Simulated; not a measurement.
# N2U2, PBE: a self-consistent calculation at fixed positions

Program: an electronic-structure code (development build), plane waves with its own PAW datasets. The cell matches entry 1537957 of the Crystallography Open Database, at 1.009 times its volume per atom.

## Input

Lengths are in Å, energies in eV and positions fractional. Keys for the starting density, mixing and convergence are left out.

```yaml
crystal:
  lattice:
    - [0.0, 4.90404157, 4.90404157]
    - [2.45202078, 0.0, 2.45202078]
    - [2.45202078, 2.45202078, 0.0]
  atoms:
    - { symbol: "N", position: [0.0, 0.0, 0.0] }
    - { symbol: "N", position: [0.5, 0.0, 0.0] }
    - { symbol: U, position: [0.25, 0.5, 0.5], spin: 2.0 }
    - { symbol: U, position: [0.75, 0.5, 0.5], spin: 2.0 }
kpoints:
  mp_grid: { grid: [3, 6, 6], shift: [0.0, 0.0, 0.0] }
magnetization:
  spin_polarized: true
scf:
  occupations: { method: tetrahedron }
hamiltonian:
  pseudopotentials: { kind: paw }
  xc: pbe
basis:
  ecutwfc: 420
```

## Result

- Free energy: -28954.1962 eV per cell, -7238.5490 eV per atom (its zero depends on the PAW datasets)
- Valence electrons: 38
- k-points at the start of the run: 16
- Spin: collinear
- Total spin moment of the cell: about 3.0 μB

Electrons near each atom are the smooth valence density's integral over a sphere (radii in Å: N 1.02, U 1.40). The spheres may overlap, only waves up to 11 Å⁻¹ are summed, and the values aren't ionic charges. The spin moments are the program's own, from other spheres that don't overlap.

| Atom | Electrons | Spin moment, μB |
|---|---|---|
| N 1 | 4.91 | -0.07 |
| N 2 | 4.91 | -0.07 |
| U 3 | 11.05 | 1.20 |
| U 4 | 11.05 | 1.20 |

Long-wave Fourier components of the smooth valence density, as the integral over the cell of the density times exp(-iG·r), in electrons:

| h k l | d, Å | Re | Im |
|---|---|---|---|
| 2 0 0 | 2.831 | -3.31 | 0.00 |
| 0 0 1 | 2.831 | -3.30 | 0.00 |
| 0 1 0 | 2.831 | -3.30 | 0.00 |
| 2 1 1 | 2.831 | -3.30 | 0.00 |
| 0 1 1 | 2.452 | 12.8 | 0.00 |
| 2 0 1 | 2.452 | 12.8 | 0.00 |
| 2 1 0 | 2.452 | 12.8 | 0.00 |
| 2 0 -1 | 1.734 | 5.06 | 0.00 |
| 2 -1 0 | 1.734 | 5.06 | 0.00 |
| 4 1 1 | 1.734 | 5.06 | 0.00 |
| 0 1 -1 | 1.734 | 5.06 | 0.00 |
| 2 1 2 | 1.734 | 5.06 | 0.00 |
| 2 2 1 | 1.734 | 5.06 | 0.00 |
| 2 -1 -1 | 1.479 | 1.54 | 0.00 |

This state isn't known to be the ground state. An open f shell has many self-consistent states, and a run often ends in a higher one.
